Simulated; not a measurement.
# Ca2Sn6, revPBE: a self-consistent calculation at fixed positions

Program: an electronic-structure code (development build), plane waves with its own PAW datasets. The cell is a slab in vacuum. It was generated, and needn't be a real material.

## Input

Lengths are in Å, energies in eV and positions fractional. Keys for the starting density, mixing and convergence are left out.

```yaml
crystal:
  lattice:
    - [4.85897, 0.0, 0.0]
    - [0.008616, -4.853112, 0.0]
    - [0.0, 0.0, 18.189006]
  atoms:
    - { symbol: Ca, position: [0.022708, 0.986669, 0.202444] }
    - { symbol: Ca, position: [0.005673, 0.985801, 0.470753] }
    - { symbol: Sn, position: [0.485323, 0.999953, 0.069586] }
    - { symbol: Sn, position: [0.51146, 0.026844, 0.330608] }
    - { symbol: Sn, position: [0.991074, 0.500096, 0.06642] }
    - { symbol: Sn, position: [0.983477, 0.492579, 0.334527] }
    - { symbol: Sn, position: [0.514708, 0.509474, 0.197514] }
    - { symbol: Sn, position: [0.498519, 0.483017, 0.467074] }
kpoints:
  mp_grid: { grid: [4, 4, 1], shift: [0.0, 0.0, 0.0] }
magnetization:
  spin_polarized: false
scf:
  occupations: { method: fermi_dirac }
  lower_state_search: "off"
hamiltonian:
  pseudopotentials: { kind: paw }
  xc: revpbe
basis:
  ecutwfc: 420
```

## Result

- Free energy: -39823.3393 eV per cell, -4977.9174 eV per atom (its zero depends on the PAW datasets)
- Energy extrapolated to zero smearing: -39823.2696 eV per cell
- Valence electrons: 104
- k-points at the start of the run: 10
- Spin: not polarised

Electrons near each atom are the smooth valence density's integral over a sphere (radii in Å: Ca 1.40, Sn 1.40). The spheres may overlap, only waves up to 11 Å⁻¹ are summed, and the values aren't ionic charges.

| Atom | Electrons |
|---|---|
| Ca 1 | 8.43 |
| Ca 2 | 8.34 |
| Sn 3 | 12.06 |
| Sn 4 | 12.12 |
| Sn 5 | 12.05 |
| Sn 6 | 12.12 |
| Sn 7 | 12.14 |
| Sn 8 | 12.13 |

Long-wave Fourier components of the smooth valence density, as its integral over the cell times exp(-iG·r), in electrons:

| h k l | d, Å | Re | Im |
|---|---|---|---|
| 0 0 1 | 18.189 | -4.31 | -62.3 |
| 0 0 2 | 9.095 | 6.46 | -1.70 |
| 0 0 3 | 6.063 | -2.59 | -22.2 |
| 1 0 0 | 4.859 | -7.15 | 1.10 |
| 0 1 0 | 4.853 | -7.20 | -1.58 |
| 1 0 1 | 4.694 | 3.39 | 3.41 |
| 1 0 -1 | 4.694 | 0.75 | -5.27 |
| 0 1 1 | 4.689 | 1.45 | 5.80 |
| 0 1 -1 | 4.689 | 3.27 | -1.72 |
| 0 0 4 | 4.547 | 4.77 | -9.66 |
| 1 0 2 | 4.286 | -1.64 | -0.01 |
| 1 0 -2 | 4.286 | 1.83 | -2.71 |
| 0 1 2 | 4.282 | 1.49 | -0.06 |
| 0 1 -2 | 4.282 | -4.17 | -0.48 |

This state isn't known to be the ground state.
